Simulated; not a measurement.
# Cd2In4S8, r2SCAN: a self-consistent calculation at fixed positions

Program: an electronic-structure code (development build), plane waves with its own PAW datasets. The cell is strained, with displaced atoms. It was generated, and needn't be a real material.

## Input

Lengths are in Å, energies in eV and positions fractional. Keys for the starting density, mixing and convergence are left out.

```yaml
crystal:
  lattice:
    - [-0.016862, 5.376698, 5.328331]
    - [5.150989, 0.060791, 5.250677]
    - [5.285821, 5.433877, -0.074041]
  atoms:
    - { symbol: Cd, position: [0.971263, 0.065196, 0.011006] }
    - { symbol: Cd, position: [0.2561, 0.221927, 0.257544] }
    - { symbol: In, position: [0.694579, 0.600578, 0.603941] }
    - { symbol: In, position: [0.126618, 0.640974, 0.604209] }
    - { symbol: In, position: [0.619954, 0.618606, 0.120953] }
    - { symbol: In, position: [0.576346, 0.16389, 0.635592] }
    - { symbol: S, position: [0.357303, 0.392608, 0.41198] }
    - { symbol: S, position: [0.482019, 0.834383, 0.816179] }
    - { symbol: S, position: [0.357861, 0.430905, 0.838461] }
    - { symbol: S, position: [0.830761, 0.385312, 0.888606] }
    - { symbol: S, position: [0.83912, 0.347827, 0.430207] }
    - { symbol: S, position: [0.890587, 0.845128, 0.835166] }
    - { symbol: S, position: [0.315337, 0.856947, 0.401922] }
    - { symbol: S, position: [0.923986, 0.852021, 0.401677] }
kpoints:
  mp_grid: { grid: [3, 3, 3], shift: [0.0, 0.0, 0.5] }
magnetization:
  spin_polarized: false
scf:
  occupations: { method: gaussian, width: 0.224 }
  lower_state_search: "off"
hamiltonian:
  pseudopotentials: { kind: paw }
  xc: r2scan
basis:
  ecutwfc: 500
```

## Result

- Free energy: -46232.4440 eV per cell, -3302.3174 eV per atom (its zero depends on the PAW datasets)
- Energy extrapolated to zero smearing: -46232.4440 eV per cell
- Valence electrons: 140
- k-points at the start of the run: 14
- Spin: not polarised

Electrons near each atom are the smooth valence density's integral over a sphere (radii in Å: Cd 1.40, In 1.40, S 1.32). The spheres may overlap, only waves up to 11 Å⁻¹ are summed, and the values aren't ionic charges.

| Atom | Electrons |
|---|---|
| Cd 1 | 19.10 |
| Cd 2 | 18.82 |
| In 3 | 11.74 |
| In 4 | 12.28 |
| In 5 | 11.42 |
| In 6 | 11.66 |
| S 7 | 5.59 |
| S 8 | 5.57 |
| S 9 | 5.44 |
| S 10 | 6.08 |
| S 11 | 5.54 |
| S 12 | 5.46 |
| S 13 | 5.72 |
| S 14 | 5.63 |

Long-wave Fourier components of the smooth valence density, as the integral over the cell of the density times exp(-iG·r), in electrons:

| h k l | d, Å | Re | Im |
|---|---|---|---|
| 0 0 1 | 6.233 | -5.74 | 1.01 |
| 1 0 0 | 6.144 | 3.18 | 1.59 |
| 1 1 1 | 6.116 | -2.29 | -9.21 |
| 0 1 0 | 6.023 | -2.32 | -7.68 |
| 1 0 1 | 5.374 | -7.17 | 4.86 |
| 1 1 0 | 5.325 | 2.61 | -4.61 |
| 0 1 1 | 5.224 | 0.00 | -11.8 |
| 1 1 2 | 3.788 | 30.5 | -3.67 |
| 2 1 1 | 3.785 | 30.8 | 10.6 |
| 1 0 -1 | 3.784 | 29.5 | 8.90 |
| 0 1 -1 | 3.780 | 29.3 | -0.78 |
| 1 -1 0 | 3.705 | 27.9 | -4.91 |
| 1 2 1 | 3.677 | 26.7 | -5.89 |
| 1 0 2 | 3.257 | 30.4 | 26.5 |

This state isn't known to be the ground state.
